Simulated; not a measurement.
# Ba4P8, r2SCAN: a self-consistent calculation at fixed positions

Program: an electronic-structure code (development build), plane waves with its own PAW datasets. The cell is disordered. It was generated, and needn't be a real material.

## Input

Lengths are in Å, energies in eV and positions fractional. Keys for the starting density, mixing and convergence are left out.

```yaml
crystal:
  lattice:
    - [5.295831, 0.441512, 1.319001]
    - [-0.127895, 7.141605, 1.306263]
    - [-0.025869, 1.197772, 7.339609]
  atoms:
    - { symbol: Ba, position: [0.035114, 0.638351, 0.864471] }
    - { symbol: Ba, position: [0.97425, 0.304054, 0.352135] }
    - { symbol: Ba, position: [0.373948, 0.213061, 0.690457] }
    - { symbol: Ba, position: [0.869058, 0.80526, 0.37562] }
    - { symbol: P, position: [0.405348, 0.857788, 0.18268] }
    - { symbol: P, position: [0.834228, 0.294494, 0.779404] }
    - { symbol: P, position: [0.579003, 0.564838, 0.756148] }
    - { symbol: P, position: [0.366871, 0.635591, 0.48888] }
    - { symbol: P, position: [0.294974, 0.955431, 0.478166] }
    - { symbol: P, position: [0.50806, 0.46285, 0.142878] }
    - { symbol: P, position: [0.568876, 0.136996, 0.176998] }
    - { symbol: P, position: [0.5278, 0.813616, 0.884526] }
kpoints:
  mp_grid: { grid: [4, 3, 3], shift: [0.0, 0.5, 0.0] }
magnetization:
  spin_polarized: false
scf:
  occupations: { method: fermi_dirac }
  lower_state_search: "off"
hamiltonian:
  pseudopotentials: { kind: paw }
  xc: r2scan
basis:
  ecutwfc: 500
```

## Result

- Free energy: -29933.9252 eV per cell, -2494.4938 eV per atom (its zero depends on the PAW datasets)
- Energy extrapolated to zero smearing: -29933.8498 eV per cell
- Valence electrons: 80
- k-points at the start of the run: 19
- Spin: not polarised

Electrons near each atom are the smooth valence density's integral over a sphere (radii in Å: Ba 1.40, P 1.39). The spheres may overlap, only waves up to 11 Å⁻¹ are summed, and the values aren't ionic charges.

| Atom | Electrons |
|---|---|
| Ba 1 | 7.55 |
| Ba 2 | 7.47 |
| Ba 3 | 7.55 |
| Ba 4 | 7.58 |
| P 5 | 4.90 |
| P 6 | 4.61 |
| P 7 | 4.90 |
| P 8 | 4.85 |
| P 9 | 4.84 |
| P 10 | 4.54 |
| P 11 | 4.69 |
| P 12 | 4.76 |

Long-wave Fourier components of the smooth valence density, as its integral over the cell times exp(-iG·r), in electrons:

| h k l | d, Å | Re | Im |
|---|---|---|---|
| 0 1 0 | 6.837 | -4.01 | 3.19 |
| 0 0 1 | 6.823 | -6.07 | 0.96 |
| 0 1 1 | 5.864 | -3.32 | -4.33 |
| 1 0 0 | 5.304 | -5.30 | -1.24 |
| 1 0 1 | 4.739 | -1.51 | 1.06 |
| 1 1 1 | 4.438 | -1.09 | 0.39 |
| 1 1 0 | 4.242 | -3.55 | -2.43 |
| 0 1 -1 | 4.201 | -4.53 | 7.76 |
| 1 -1 0 | 4.141 | -4.24 | -2.57 |
| 1 0 -1 | 3.792 | -6.42 | 4.93 |
| 1 -1 -1 | 3.569 | -9.28 | -0.69 |
| 0 2 1 | 3.547 | 12.9 | -4.54 |
| 0 1 2 | 3.541 | -7.00 | 5.46 |
| 1 -1 1 | 3.512 | -0.05 | -0.20 |

This state isn't known to be the ground state.
